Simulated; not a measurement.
# MgCl2, PBE: a self-consistent calculation at fixed positions

Program: an electronic-structure code (development build), plane waves with its own PAW datasets. The cell is a known structure type with other elements put in, then strained and with its atoms displaced. It was generated, and needn't be a real material.

## Input

Lengths are in Å, energies in eV and positions fractional. Keys for the starting density, mixing and convergence are left out.

```yaml
crystal:
  lattice:
    - [3.626752, 0.010923, 0.00949]
    - [-1.803917, 3.16016, -0.005165]
    - [0.015771, -0.000807, 6.008047]
  atoms:
    - { symbol: Mg, position: [0.021229, 0.012918, 0.987558] }
    - { symbol: Cl, position: [0.296297, 0.667505, 0.234203] }
    - { symbol: Cl, position: [0.578664, 0.259314, 0.732168] }
kpoints:
  mp_grid: { grid: [6, 6, 3], shift: [0.0, 0.0, 0.5] }
magnetization:
  spin_polarized: false
scf:
  occupations: { method: gaussian, width: 0.1547 }
  lower_state_search: "off"
hamiltonian:
  pseudopotentials: { kind: paw }
  xc: pbe
basis:
  ecutwfc: 420
```

## Result

- Free energy: -4088.1405 eV per cell, -1362.7135 eV per atom (its zero depends on the PAW datasets)
- Energy extrapolated to zero smearing: -4088.1405 eV per cell
- Valence electrons: 24
- k-points at the start of the run: 56
- Spin: not polarised

Electrons near each atom are the smooth valence density's integral over a sphere (radii in Å: Mg 1.40, Cl 1.28). The spheres may overlap, only waves up to 11 Å⁻¹ are summed, and the values aren't ionic charges.

| Atom | Electrons |
|---|---|
| Mg 1 | 8.94 |
| Cl 2 | 6.24 |
| Cl 3 | 6.24 |

Long-wave Fourier components of the smooth valence density, as its integral over the cell times exp(-iG·r), in electrons:

| h k l | d, Å | Re | Im |
|---|---|---|---|
| 0 0 1 | 6.008 | 8.64 | 0.69 |
| 0 1 0 | 3.166 | 5.08 | -1.09 |
| 1 0 0 | 3.155 | 2.69 | -2.83 |
| 1 -1 0 | 3.139 | 2.97 | -1.09 |
| 0 0 2 | 3.004 | 0.07 | -0.38 |
| 0 1 -1 | 2.801 | 0.70 | -1.88 |
| 0 1 1 | 2.800 | 12.6 | 1.97 |
| 1 0 1 | 2.798 | 2.49 | -2.81 |
| 1 0 -1 | 2.788 | 11.3 | -0.07 |
| 1 -1 1 | 2.787 | 11.8 | 1.54 |
| 1 -1 -1 | 2.777 | 1.55 | -1.22 |
| 1 0 2 | 2.180 | 7.92 | 1.39 |
| 0 1 -2 | 2.179 | 6.81 | -1.43 |
| 0 1 2 | 2.179 | 7.10 | 0.94 |

This state isn't known to be the ground state.
